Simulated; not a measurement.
# Sn4Ir4, PBEsol: a self-consistent calculation at fixed positions

Program: an electronic-structure code (development build), plane waves with its own PAW datasets. The cell is a known structure type with other elements put in, then strained and with its atoms displaced. It was generated, and needn't be a real material.

## Input

Lengths are in Å, energies in eV and positions fractional. Keys for the starting density, mixing and convergence are left out.

```yaml
crystal:
  lattice:
    - [5.225798, -0.061029, -0.141489]
    - [-0.061029, 5.301886, 0.002172]
    - [-0.141489, 0.002172, 5.128305]
  atoms:
    - { symbol: Sn, position: [0.850316, 0.837703, 0.840548] }
    - { symbol: Sn, position: [0.666303, 0.154719, 0.343207] }
    - { symbol: Sn, position: [0.327625, 0.659293, 0.163322] }
    - { symbol: Sn, position: [0.156373, 0.332101, 0.669884] }
    - { symbol: Ir, position: [0.132574, 0.150598, 0.134662] }
    - { symbol: Ir, position: [0.351711, 0.857052, 0.634869] }
    - { symbol: Ir, position: [0.637297, 0.353591, 0.857998] }
    - { symbol: Ir, position: [0.856723, 0.641711, 0.376944] }
kpoints:
  mp_grid: { grid: [4, 4, 4], shift: [0.5, 0.0, 0.5] }
magnetization:
  spin_polarized: false
scf:
  occupations: { method: gaussian, width: 0.1328 }
  lower_state_search: "off"
hamiltonian:
  pseudopotentials: { kind: paw }
  xc: pbesol
basis:
  ecutwfc: 420
```

## Result

- Free energy: -70995.3761 eV per cell, -8874.4220 eV per atom (its zero depends on the PAW datasets)
- Energy extrapolated to zero smearing: -70995.3704 eV per cell
- Valence electrons: 124
- k-points at the start of the run: 32
- Spin: not polarised

Electrons near each atom are the smooth valence density's integral over a sphere (radii in Å: Sn 1.40, Ir 1.40). The spheres may overlap, only waves up to 11 Å⁻¹ are summed, and the values aren't ionic charges.

| Atom | Electrons |
|---|---|
| Sn 1 | 12.50 |
| Sn 2 | 12.44 |
| Sn 3 | 12.43 |
| Sn 4 | 12.53 |
| Ir 5 | 16.04 |
| Ir 6 | 15.98 |
| Ir 7 | 15.96 |
| Ir 8 | 16.01 |

Long-wave Fourier components of the smooth valence density, as its integral over the cell times exp(-iG·r), in electrons:

| h k l | d, Å | Re | Im |
|---|---|---|---|
| 0 1 0 | 5.301 | 0.23 | -0.70 |
| 1 0 0 | 5.219 | 2.63 | -0.47 |
| 0 0 1 | 5.123 | -0.98 | 1.48 |
| 1 -1 0 | 3.763 | -0.36 | -5.62 |
| 1 0 -1 | 3.760 | 0.50 | 3.93 |
| 0 1 -1 | 3.684 | -0.47 | -8.21 |
| 0 1 1 | 3.683 | 0.23 | -8.26 |
| 1 1 0 | 3.677 | 1.05 | -5.04 |
| 1 0 1 | 3.560 | 0.82 | -6.59 |
| 1 -1 -1 | 3.091 | 13.0 | -0.80 |
| 1 1 -1 | 3.043 | 14.8 | 2.35 |
| 1 -1 1 | 2.977 | 17.8 | 3.52 |
| 1 1 1 | 2.934 | 14.8 | -0.50 |
| 0 2 0 | 2.650 | -21.5 | -0.53 |

This state isn't known to be the ground state.
